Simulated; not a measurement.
# Gd6Pb2O6, a composed functional: a self-consistent calculation at fixed positions

Program: an electronic-structure code (development build), plane waves with its own PAW datasets. The cell is a known structure type with other elements put in, at an estimated volume. It was generated, and needn't be a real material.

## Input

Lengths are in Å, energies in eV and positions fractional. Keys for the starting density, mixing and convergence are left out.

```yaml
crystal:
  lattice:
    - [0.0, 3.988442, 0.0]
    - [6.791537, -1.994221, 0.0]
    - [-1.009663, 1.994221, -10.693365]
  atoms:
    - { symbol: Gd, position: [0.11969, 0.79598, 0.5566] }
    - { symbol: Gd, position: [0.88031, 0.20402, 0.4434] }
    - { symbol: Gd, position: [0.3433, 0.89338, 0.20678] }
    - { symbol: Gd, position: [0.6567, 0.10662, 0.79322] }
    - { symbol: Gd, position: [0.87231, 0.6449, 0.90028] }
    - { symbol: Gd, position: [0.12769, 0.3551, 0.09972] }
    - { symbol: Pb, position: [0.38102, 0.44304, 0.681] }
    - { symbol: Pb, position: [0.61898, 0.55696, 0.319] }
    - { symbol: O, position: [0.3101, 0.0292, 0.409] }
    - { symbol: O, position: [0.6899, 0.9708, 0.591] }
    - { symbol: O, position: [0.3346, 0.6872, 0.018] }
    - { symbol: O, position: [0.6654, 0.3128, 0.982] }
    - { symbol: O, position: [0.935, 0.069, 0.199] }
    - { symbol: O, position: [0.065, 0.931, 0.801] }
kpoints:
  mp_grid: { grid: [5, 3, 2], shift: [0.5, 0.5, 0.5] }
magnetization:
  spin_polarized: false
scf:
  occupations: { method: fermi_dirac, width: 0.018 }
  lower_state_search: standard
hamiltonian:
  pseudopotentials: { kind: paw }
  xc: { exchange: r2scan, correlation: pbesol }
basis:
  ecutwfc: 500
```

## Result

- Free energy: -83410.1932 eV per cell, -5957.8709 eV per atom (its zero depends on the PAW datasets)
- Energy extrapolated to zero smearing: -83410.1811 eV per cell
- Valence electrons: 172
- k-points at the start of the run: 15
- Spin: not polarised

Electrons near each atom are the smooth valence density's integral over a sphere (radii in Å: Gd 1.40, Pb 1.40, O 0.95). The spheres may overlap, only waves up to 11 Å⁻¹ are summed, and the values aren't ionic charges.

| Atom | Electrons |
|---|---|
| Gd 1 | 15.81 |
| Gd 2 | 15.81 |
| Gd 3 | 15.86 |
| Gd 4 | 15.86 |
| Gd 5 | 15.83 |
| Gd 6 | 15.83 |
| Pb 7 | 12.12 |
| Pb 8 | 12.12 |
| O 9 | 5.74 |
| O 10 | 5.74 |
| O 11 | 5.69 |
| O 12 | 5.69 |
| O 13 | 5.69 |
| O 14 | 5.69 |

Long-wave Fourier components of the smooth valence density, as its integral over the cell times exp(-iG·r), in electrons:

| h k l | d, Å | Re | Im |
|---|---|---|---|
| 0 0 1 | 10.693 | -0.84 | 0.00 |
| 0 1 0 | 6.761 | 8.92 | 0.00 |
| 0 1 -1 | 5.974 | -15.1 | 0.00 |
| 0 1 1 | 5.487 | -21.0 | 0.00 |
| 0 0 2 | 5.347 | -1.78 | 0.00 |
| 0 1 -2 | 4.400 | -13.8 | 0.00 |
| 0 1 2 | 4.014 | -11.2 | 0.00 |
| 1 0 0 | 3.783 | 8.54 | 0.00 |
| 1 -1 1 | 3.783 | 8.54 | 0.00 |
| 1 0 1 | 3.748 | -15.4 | 0.00 |
| 1 -1 0 | 3.748 | -15.4 | 0.00 |
| 0 0 3 | 3.564 | -16.6 | 0.00 |
| 1 0 -1 | 3.409 | 14.6 | 0.00 |
| 1 -1 2 | 3.409 | 14.6 | 0.00 |

This state isn't known to be the ground state.
